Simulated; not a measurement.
# Er2Cl6, PBEsol: a self-consistent calculation at fixed positions

Program: an electronic-structure code (development build), plane waves with its own PAW datasets. The cell matches entry 6000034 of the Crystallography Open Database, at 1.010 times its volume per atom.

## Input

Lengths are in Å, energies in eV and positions fractional. Keys for the starting density, mixing and convergence are left out.

```yaml
crystal:
  lattice:
    - [3.412738, 5.891337, 0.0]
    - [3.412738, -5.891337, 0.0]
    - [2.256169, 0.0, -5.923518]
  atoms:
    - { symbol: Er, position: [0.1662, 0.8338, 0.0] }
    - { symbol: Er, position: [0.8338, 0.1662, 0.0] }
    - { symbol: Cl, position: [0.2199, 0.2199, 0.7525] }
    - { symbol: Cl, position: [0.7801, 0.7801, 0.2475] }
    - { symbol: Cl, position: [0.4187, 0.0635, 0.2463] }
    - { symbol: Cl, position: [0.9365, 0.5813, 0.7537] }
    - { symbol: Cl, position: [0.5813, 0.9365, 0.7537] }
    - { symbol: Cl, position: [0.0635, 0.4187, 0.2463] }
kpoints:
  mp_grid: { grid: [3, 3, 3], shift: [0.5, 0.5, 0.5] }
magnetization:
  spin_polarized: false
scf:
  occupations: { method: fermi_dirac }
  lower_state_search: "off"
hamiltonian:
  pseudopotentials: { kind: paw }
  xc: pbesol
basis:
  ecutwfc: 420
```

## Result

- Free energy: -30325.6323 eV per cell, -3790.7040 eV per atom (its zero depends on the PAW datasets)
- Energy extrapolated to zero smearing: -30324.9985 eV per cell
- Valence electrons: 86
- k-points at the start of the run: 10
- Spin: not polarised

Electrons near each atom are the smooth valence density's integral over a sphere (radii in Å: Er 1.40, Cl 1.28). The spheres may overlap, only waves up to 11 Å⁻¹ are summed, and the values aren't ionic charges.

| Atom | Electrons |
|---|---|
| Er 1 | 19.93 |
| Er 2 | 19.93 |
| Cl 3 | 6.21 |
| Cl 4 | 6.21 |
| Cl 5 | 6.20 |
| Cl 6 | 6.20 |
| Cl 7 | 6.20 |
| Cl 8 | 6.20 |

Long-wave Fourier components of the smooth valence density, as its integral over the cell times exp(-iG·r), in electrons:

| h k l | d, Å | Re | Im |
|---|---|---|---|
| 0 0 1 | 5.923 | 39.0 | 0.00 |
| 1 -1 0 | 5.891 | -21.5 | 0.00 |
| 0 1 0 | 5.609 | 21.6 | 0.00 |
| 1 0 0 | 5.609 | 21.6 | 0.00 |
| 0 1 1 | 4.912 | 19.4 | 0.00 |
| 1 0 1 | 4.912 | 19.4 | 0.00 |
| 1 -1 1 | 4.177 | -17.0 | 0.00 |
| 1 -1 -1 | 4.177 | -17.0 | 0.00 |
| 0 1 -1 | 3.555 | 15.1 | 0.00 |
| 1 0 -1 | 3.555 | 15.1 | 0.00 |
| 1 1 1 | 3.349 | 31.4 | 0.00 |
| 1 -2 0 | 3.344 | -30.1 | 0.00 |
| 2 -1 0 | 3.344 | -30.1 | 0.00 |
| 1 1 0 | 3.189 | 7.92 | 0.00 |

This state isn't known to be the ground state.
